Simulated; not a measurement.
# Sn2Al4, a composed functional: a self-consistent calculation at fixed positions

Program: an electronic-structure code (development build), plane waves with its own PAW datasets. The cell is a known structure type with other elements put in, then strained and with its atoms displaced. It was generated, and needn't be a real material.

## Input

Lengths are in Å, energies in eV and positions fractional. Keys for the starting density, mixing and convergence are left out.

```yaml
crystal:
  lattice:
    - [1.6e-05, 3.288861, 3.248657]
    - [3.434143, -0.081917, 3.330589]
    - [3.436226, 3.372877, -0.084001]
  atoms:
    - { symbol: Sn, position: [0.022938, 0.979881, 0.04006] }
    - { symbol: Sn, position: [0.270626, 0.249445, 0.249856] }
    - { symbol: Al, position: [0.637805, 0.5967, 0.636976] }
    - { symbol: Al, position: [0.137342, 0.606676, 0.636702] }
    - { symbol: Al, position: [0.629967, 0.629317, 0.097068] }
    - { symbol: Al, position: [0.633689, 0.147838, 0.614009] }
kpoints:
  mp_grid: { grid: [3, 3, 3], shift: [0, 0, 0] }
magnetization:
  spin_polarized: false
scf:
  occupations: { method: fermi_dirac }
hamiltonian:
  pseudopotentials: { kind: paw }
  xc: { exchange: pbe, correlation: pbe, exx: { coeff: 0.422 } }
basis:
  ecutwfc: 420
```

## Result

The hybrid ran on the mesh above. Its free energy and density were then corrected to a 5×5×5 mesh, by adding the change that a PBE run showed between the two meshes.

- Free energy: -14204.4020 eV per cell, -2367.4003 eV per atom (its zero depends on the PAW datasets)
- Valence electrons: 40
- k-points at the start of the run: 14
- Spin: not polarised

Electrons near each atom are the smooth valence density's integral over a sphere (radii in Å: Sn 1.40, Al 1.40). The spheres may overlap, only waves up to 11 Å⁻¹ are summed, and the values aren't ionic charges.

| Atom | Electrons |
|---|---|
| Sn 1 | 12.78 |
| Sn 2 | 12.78 |
| Al 3 | 3.19 |
| Al 4 | 3.18 |
| Al 5 | 3.17 |
| Al 6 | 3.13 |

Long-wave Fourier components of the smooth valence density, as its integral over the cell times exp(-iG·r), in electrons:

| h k l | d, Å | Re | Im |
|---|---|---|---|
| 0 0 1 | 3.968 | 8.13 | -10.4 |
| 0 1 0 | 3.965 | 7.77 | -7.34 |
| 1 0 0 | 3.835 | 6.82 | -9.38 |
| 1 1 1 | 3.835 | 8.94 | 5.50 |
| 0 1 1 | 3.435 | 0.01 | -1.19 |
| 1 0 1 | 3.369 | -0.74 | -2.32 |
| 1 1 0 | 3.329 | 0.26 | 0.93 |
| 0 1 -1 | 2.429 | 12.9 | 2.65 |
| 1 1 2 | 2.406 | 12.3 | -4.17 |
| 1 -1 0 | 2.405 | 12.9 | -2.68 |
| 1 0 -1 | 2.391 | 13.0 | -0.11 |
| 1 2 1 | 2.390 | 13.0 | -1.67 |
| 2 1 1 | 2.311 | 11.9 | -4.10 |
| 0 1 2 | 2.072 | 4.84 | 3.22 |

This state isn't known to be the ground state.
